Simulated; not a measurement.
# Ir2BaIn9, a composed functional: a self-consistent calculation at fixed positions

Program: an electronic-structure code (development build), plane waves with its own PAW datasets. The cell matches entry 4344068 of the Crystallography Open Database, at 0.974 times its volume per atom.

## Input

Lengths are in Å, energies in eV and positions fractional. Keys for the starting density, mixing and convergence are left out.

```yaml
crystal:
  lattice:
    - [8.77781084, 0.0, 0.0]
    - [-4.38890542, 7.60180545, 0.0]
    - [0.0, 0.0, 4.23247743]
  atoms:
    - { symbol: Ir, position: [0.6667, 0.3333, 0.0] }
    - { symbol: Ir, position: [0.3334, 0.6667, 0.0] }
    - { symbol: Ba, position: [0.0, 0.0, 0.0] }
    - { symbol: In, position: [0.41409, 0.20705, 0.5] }
    - { symbol: In, position: [0.20704, 0.41409, 0.5] }
    - { symbol: In, position: [0.79295, 0.20704, 0.5] }
    - { symbol: In, position: [0.58591, 0.79295, 0.5] }
    - { symbol: In, position: [0.79296, 0.58591, 0.5] }
    - { symbol: In, position: [0.20705, 0.79296, 0.5] }
    - { symbol: In, position: [0.0, 0.5, 0.0] }
    - { symbol: In, position: [0.5, 0.0, 0.0] }
    - { symbol: In, position: [0.5, 0.5, 0.0] }
kpoints:
  mp_grid: { grid: [3, 3, 4], shift: [0.0, 0.0, 0.0] }
magnetization:
  spin_polarized: false
scf:
  occupations: { method: methfessel_paxton, width: 0.0554 }
  lower_state_search: "off"
hamiltonian:
  pseudopotentials: { kind: paw }
  xc: { exchange: { b88: 0.17, rpbe: 0.83 }, correlation: lyp }
basis:
  ecutwfc: 420
```

## Result

- Free energy: -80277.4675 eV per cell, -6689.7890 eV per atom (its zero depends on the PAW datasets)
- Energy extrapolated to zero smearing: -80277.4669 eV per cell
- Valence electrons: 161
- k-points at the start of the run: 12
- Spin: not polarised

Electrons near each atom are the smooth valence density's integral over a sphere (radii in Å: Ir 1.40, Ba 1.40, In 1.40). The spheres may overlap, only waves up to 11 Å⁻¹ are summed, and the values aren't ionic charges.

| Atom | Electrons |
|---|---|
| Ir 1 | 16.21 |
| Ir 2 | 16.21 |
| Ba 3 | 7.36 |
| In 4 | 11.55 |
| In 5 | 11.55 |
| In 6 | 11.55 |
| In 7 | 11.55 |
| In 8 | 11.55 |
| In 9 | 11.55 |
| In 10 | 11.75 |
| In 11 | 11.75 |
| In 12 | 11.75 |

Long-wave Fourier components of the smooth valence density, as its integral over the cell times exp(-iG·r), in electrons:

| h k l | d, Å | Re | Im |
|---|---|---|---|
| 1 0 0 | 7.602 | -26.9 | 0.00 |
| 1 -1 0 | 7.602 | -26.9 | 0.00 |
| 0 1 0 | 7.602 | -26.9 | 0.00 |
| 2 -1 0 | 4.389 | 13.4 | -0.02 |
| 1 1 0 | 4.389 | 13.4 | -0.01 |
| 1 -2 0 | 4.389 | 13.4 | -0.01 |
| 0 0 1 | 4.232 | 2.21 | 0.00 |
| 2 0 0 | 3.801 | -2.85 | 0.01 |
| 2 -2 0 | 3.801 | -2.85 | 0.01 |
| 0 2 0 | 3.801 | -2.87 | 0.00 |
| 1 0 1 | 3.698 | -10.5 | 0.00 |
| 1 0 -1 | 3.698 | -10.5 | 0.00 |
| 1 -1 1 | 3.698 | -10.5 | 0.00 |
| 1 -1 -1 | 3.698 | -10.5 | 0.00 |

This state isn't known to be the ground state.
